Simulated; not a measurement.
# Bi2O9PbNb2, a composed functional: a self-consistent calculation at fixed positions

Program: an electronic-structure code (development build), plane waves with its own PAW datasets. The cell is strained, with displaced atoms. It was generated, and needn't be a real material.

## Input

Lengths are in Å, energies in eV and positions fractional. Keys for the starting density, mixing and convergence are left out.

```yaml
crystal:
  lattice:
    - [-2.735874, 2.744125, 0.013399]
    - [2.748187, 0.074449, 12.757652]
    - [2.780748, 2.788909, 0.009043]
  atoms:
    - { symbol: Bi, position: [0.195101, 0.402293, 0.799083] }
    - { symbol: Bi, position: [0.799238, 0.594321, 0.202511] }
    - { symbol: O, position: [0.253644, 0.497378, 0.248486] }
    - { symbol: O, position: [0.492578, 0.999356, 0.502227] }
    - { symbol: Pb, position: [0.000907, 0.998526, 0.997711] }
    - { symbol: O, position: [0.081991, 0.175325, 0.413692] }
    - { symbol: O, position: [0.407677, 0.820952, 0.093269] }
    - { symbol: Nb, position: [0.405325, 0.825245, 0.580688] }
    - { symbol: Nb, position: [0.586443, 0.17494, 0.418603] }
    - { symbol: O, position: [0.328796, 0.649104, 0.668264] }
    - { symbol: O, position: [0.677099, 0.349661, 0.32607] }
    - { symbol: O, position: [0.915489, 0.82431, 0.585422] }
    - { symbol: O, position: [0.594977, 0.173716, 0.91695] }
    - { symbol: O, position: [0.74923, 0.499184, 0.752704] }
kpoints:
  mp_grid: { grid: [5, 2, 5], shift: [0.0, 0.0, 0.0] }
magnetization:
  spin_polarized: false
scf:
  occupations: { method: fermi_dirac, width: 0.0304 }
  lower_state_search: "off"
hamiltonian:
  pseudopotentials: { kind: paw }
  xc: { exchange: { rpw86: 0.4, pbe: 0.6 }, correlation: pbe }
basis:
  ecutwfc: 420
```

## Result

- Free energy: -51068.1859 eV per cell, -3647.7276 eV per atom (its zero depends on the PAW datasets)
- Energy extrapolated to zero smearing: -51068.1839 eV per cell
- Valence electrons: 124
- k-points at the start of the run: 26
- Spin: not polarised

Electrons near each atom are the smooth valence density's integral over a sphere (radii in Å: Bi 1.40, O 0.95, Pb 1.40, Nb 1.40). The spheres may overlap, only waves up to 11 Å⁻¹ are summed, and the values aren't ionic charges.

| Atom | Electrons |
|---|---|
| Bi 1 | 12.60 |
| Bi 2 | 12.60 |
| O 3 | 5.67 |
| O 4 | 5.62 |
| Pb 5 | 11.74 |
| O 6 | 5.79 |
| O 7 | 5.75 |
| Nb 8 | 11.86 |
| Nb 9 | 11.84 |
| O 10 | 5.49 |
| O 11 | 5.50 |
| O 12 | 5.79 |
| O 13 | 5.75 |
| O 14 | 5.67 |

Long-wave Fourier components of the smooth valence density, as its integral over the cell times exp(-iG·r), in electrons:

| h k l | d, Å | Re | Im |
|---|---|---|---|
| 0 1 0 | 12.759 | -1.35 | -0.17 |
| 0 2 0 | 6.380 | 7.90 | 0.43 |
| 0 3 0 | 4.253 | -18.5 | -0.25 |
| 0 1 1 | 3.895 | -8.51 | 0.00 |
| 0 0 1 | 3.889 | -9.42 | -0.25 |
| 1 0 0 | 3.835 | -8.07 | -0.32 |
| 1 -1 0 | 3.827 | -9.56 | -0.31 |
| 0 2 1 | 3.580 | 1.12 | 0.33 |
| 0 1 -1 | 3.568 | -0.65 | -0.54 |
| 1 1 0 | 3.535 | 1.08 | -0.73 |
| 1 -2 0 | 3.517 | -0.57 | -0.59 |
| 0 4 0 | 3.190 | -8.02 | -0.05 |
| 0 3 1 | 3.125 | 25.3 | 0.48 |
| 0 2 -1 | 3.111 | 25.3 | -0.20 |

This state isn't known to be the ground state.
